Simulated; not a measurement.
# Zr6Ga4, a composed functional: a self-consistent calculation at fixed positions

Program: an electronic-structure code (development build), plane waves with its own PAW datasets. The cell is disordered. It was generated, and needn't be a real material.

## Input

Lengths are in Å, energies in eV and positions fractional. Keys for the starting density, mixing and convergence are left out.

```yaml
crystal:
  lattice:
    - [6.741417, 0.038623, 1.037654]
    - [-0.251199, 5.665341, 0.766385]
    - [-0.556142, 0.142216, 5.268249]
  atoms:
    - { symbol: Zr, position: [0.214871, 0.172248, 0.802157] }
    - { symbol: Zr, position: [0.395282, 0.387354, 0.25037] }
    - { symbol: Zr, position: [0.636779, 0.09074, 0.628771] }
    - { symbol: Zr, position: [0.110124, 0.683476, 0.70705] }
    - { symbol: Zr, position: [0.539534, 0.57597, 0.714448] }
    - { symbol: Zr, position: [0.017554, 0.107792, 0.32555] }
    - { symbol: Ga, position: [0.783455, 0.484268, 0.329234] }
    - { symbol: Ga, position: [0.091309, 0.679046, 0.208829] }
    - { symbol: Ga, position: [0.379348, 0.879391, 0.345635] }
    - { symbol: Ga, position: [0.852254, 0.336395, 0.90963] }
kpoints:
  mp_grid: { grid: [3, 3, 4], shift: [0.5, 0.5, 0.0] }
magnetization:
  spin_polarized: false
scf:
  occupations: { method: fermi_dirac }
  lower_state_search: "off"
hamiltonian:
  pseudopotentials: { kind: paw }
  xc: { exchange: r2scan, correlation: pbe }
basis:
  ecutwfc: 500
```

## Result

- Free energy: -40323.5161 eV per cell, -4032.3516 eV per atom (its zero depends on the PAW datasets)
- Energy extrapolated to zero smearing: -40323.3913 eV per cell
- Valence electrons: 124
- k-points at the start of the run: 19
- Spin: not polarised

Electrons near each atom are the smooth valence density's integral over a sphere (radii in Å: Zr 1.40, Ga 1.40). The spheres may overlap, only waves up to 11 Å⁻¹ are summed, and the values aren't ionic charges.

| Atom | Electrons |
|---|---|
| Zr 1 | 10.13 |
| Zr 2 | 10.18 |
| Zr 3 | 10.19 |
| Zr 4 | 10.24 |
| Zr 5 | 10.25 |
| Zr 6 | 10.27 |
| Ga 7 | 12.37 |
| Ga 8 | 12.55 |
| Ga 9 | 12.38 |
| Ga 10 | 12.43 |

Long-wave Fourier components of the smooth valence density, as its integral over the cell times exp(-iG·r), in electrons:

| h k l | d, Å | Re | Im |
|---|---|---|---|
| 1 0 0 | 6.811 | 6.59 | -7.19 |
| 0 1 0 | 5.643 | -13.8 | -5.48 |
| 0 0 1 | 5.221 | -11.6 | -8.30 |
| 1 -1 0 | 4.401 | -17.8 | -12.5 |
| 1 1 0 | 4.292 | 12.2 | -13.0 |
| 1 0 1 | 4.250 | 5.06 | -5.91 |
| 0 1 1 | 4.193 | -0.23 | -5.46 |
| 1 0 -1 | 4.045 | 18.1 | 4.77 |
| 1 1 1 | 3.607 | -3.50 | -2.04 |
| 0 1 -1 | 3.551 | -17.0 | -11.1 |
| 1 -1 -1 | 3.536 | 9.75 | -2.68 |
| 2 0 0 | 3.405 | 1.28 | -0.27 |
| 1 -1 1 | 3.216 | -8.23 | 4.81 |
| 1 1 -1 | 3.085 | 2.03 | 2.43 |

This state isn't known to be the ground state.
